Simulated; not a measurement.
# Ba2O6MnW, r2SCAN: a self-consistent calculation at fixed positions

Program: an electronic-structure code (development build), plane waves with its own PAW datasets. The cell is a slab in vacuum. It was generated, and needn't be a real material.

## Input

Lengths are in Å, energies in eV and positions fractional. Keys for the starting density, mixing and convergence are left out.

```yaml
crystal:
  lattice:
    - [5.827197, 0.0, 0.0]
    - [2.922699, -5.044465, 0.0]
    - [0.0, 0.0, 15.117828]
  atoms:
    - { symbol: Ba, position: [0.339179, 0.255898, 0.045096] }
    - { symbol: Ba, position: [0.949521, 0.925795, 0.192902] }
    - { symbol: O, position: [0.789181, 0.301302, 0.045211] }
    - { symbol: O, position: [0.466147, 0.461247, 0.19358] }
    - { symbol: O, position: [0.461528, 0.957966, 0.190803] }
    - { symbol: O, position: [0.73519, 0.824593, 0.040245] }
    - { symbol: O, position: [0.278162, 0.813695, 0.04455] }
    - { symbol: O, position: [0.017562, 0.397432, 0.194365] }
    - { symbol: Mn, position: [0.277303, 0.314636, 0.279642] }
    - { symbol: W, position: [0.653509, 0.602885, 0.126922] }
kpoints:
  mp_grid: { grid: [4, 4, 1], shift: [0.0, 0.0, 0.0] }
magnetization:
  spin_polarized: false
scf:
  occupations: { method: fermi_dirac }
  lower_state_search: "off"
hamiltonian:
  pseudopotentials: { kind: paw }
  xc: r2scan
basis:
  ecutwfc: 500
```

## Result

- Free energy: -29641.5808 eV per cell, -2964.1581 eV per atom (its zero depends on the PAW datasets)
- Energy extrapolated to zero smearing: -29641.4462 eV per cell
- Valence electrons: 85
- k-points at the start of the run: 10
- Spin: not polarised

Electrons near each atom are the smooth valence density's integral over a sphere (radii in Å: Ba 1.40, O 0.95, Mn 1.40, W 1.40). The spheres may overlap, only waves up to 11 Å⁻¹ are summed, and the values aren't ionic charges.

| Atom | Electrons |
|---|---|
| Ba 1 | 7.40 |
| Ba 2 | 7.36 |
| O 3 | 5.60 |
| O 4 | 5.70 |
| O 5 | 5.66 |
| O 6 | 5.60 |
| O 7 | 5.48 |
| O 8 | 5.70 |
| Mn 9 | 14.34 |
| W 10 | 12.59 |

Long-wave Fourier components of the smooth valence density, as the integral over the cell of the density times exp(-iG·r), in electrons:

| h k l | d, Å | Re | Im |
|---|---|---|---|
| 0 0 1 | 15.118 | 42.9 | -57.1 |
| 0 0 2 | 7.559 | -10.5 | -37.6 |
| 1 1 0 | 5.050 | -12.4 | -2.53 |
| 0 1 0 | 5.045 | -9.43 | -7.17 |
| 1 0 0 | 5.042 | -11.0 | -5.08 |
| 0 0 3 | 5.039 | -5.61 | -2.27 |
| 1 1 1 | 4.790 | 1.21 | 2.75 |
| 1 1 -1 | 4.790 | 0.22 | -19.5 |
| 0 1 1 | 4.785 | -9.54 | 14.3 |
| 0 1 -1 | 4.785 | 6.37 | -3.91 |
| 1 0 1 | 4.783 | -14.2 | 14.7 |
| 1 0 -1 | 4.783 | 0.68 | 1.22 |
| 1 1 2 | 4.199 | -2.27 | -9.99 |
| 1 1 -2 | 4.199 | 20.8 | -4.37 |

This state isn't known to be the ground state. Spin polarisation was switched off, and a magnetic state may lie much lower.
